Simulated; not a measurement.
# Cu4EuLi, r2SCAN: a self-consistent calculation at fixed positions

Program: an electronic-structure code (development build), plane waves with its own PAW datasets. The cell is a known structure type with other elements put in, at an estimated volume. It was generated, and needn't be a real material.

## Input

Lengths are in Å, energies in eV and positions fractional. Keys for the starting density, mixing and convergence are left out.

```yaml
crystal:
  lattice:
    - [4.19141083, 0.0, 0.0]
    - [-2.09570542, 3.62987019, 0.0]
    - [0.0, 0.0, 6.67200262]
  atoms:
    - { symbol: Cu, position: [0.6667, 0.3333, 0.22249] }
    - { symbol: Cu, position: [0.6666, 0.3333, 0.77751] }
    - { symbol: Cu, position: [0.3333, 0.6667, 0.30839] }
    - { symbol: Cu, position: [0.3334, 0.6667, 0.69161] }
    - { symbol: Eu, position: [0.0, 0.0, 0.0] }
    - { symbol: Li, position: [0.0, 0.0, 0.5] }
kpoints:
  mp_grid: { grid: [5, 5, 3], shift: [0.0, 0.0, 0.5] }
magnetization:
  spin_polarized: true
scf:
  occupations: { method: fermi_dirac }
hamiltonian:
  pseudopotentials: { kind: paw }
  xc: r2scan
basis:
  ecutwfc: 500
```

## Result

- Free energy: -35509.6268 eV per cell, -5918.2711 eV per atom (its zero depends on the PAW datasets)
- Energy extrapolated to zero smearing: -35509.5642 eV per cell
- Valence electrons: 96
- k-points at the start of the run: 24
- Spin: collinear
- Total spin moment of the cell: about 6.9 μB

Electrons near each atom are the smooth valence density's integral over a sphere (radii in Å: Cu 1.40, Eu 1.40, Li 1.40). The spheres may overlap, only waves up to 11 Å⁻¹ are summed, and the values aren't ionic charges. The spin moments are the program's own, from other spheres that don't overlap.

| Atom | Electrons | Spin moment, μB |
|---|---|---|
| Cu 1 | 18.63 | -0.01 |
| Cu 2 | 18.63 | -0.01 |
| Cu 3 | 18.62 | -0.01 |
| Cu 4 | 18.62 | -0.01 |
| Eu 5 | 14.83 | 6.63 |
| Li 6 | 2.66 | 0.01 |

Long-wave Fourier components of the smooth valence density, as its integral over the cell times exp(-iG·r), in electrons:

| h k l | d, Å | Re | Im |
|---|---|---|---|
| 0 0 1 | 6.672 | 5.50 | 0.00 |
| 0 1 0 | 3.630 | -18.2 | -0.02 |
| 1 0 0 | 3.630 | -18.2 | 0.02 |
| 1 -1 0 | 3.630 | -18.2 | -0.02 |
| 0 0 2 | 3.336 | -38.8 | 0.00 |
| 0 1 1 | 3.188 | 11.1 | -13.8 |
| 0 1 -1 | 3.188 | 11.1 | -13.8 |
| 1 0 1 | 3.188 | 11.1 | 13.8 |
| 1 0 -1 | 3.188 | 11.1 | 13.8 |
| 1 -1 1 | 3.188 | 11.1 | -13.8 |
| 1 -1 -1 | 3.188 | 11.1 | -13.8 |
| 0 1 2 | 2.456 | 31.7 | 4.43 |
| 0 1 -2 | 2.456 | 31.7 | 4.43 |
| 1 0 2 | 2.456 | 31.7 | -4.43 |

This state isn't known to be the ground state.
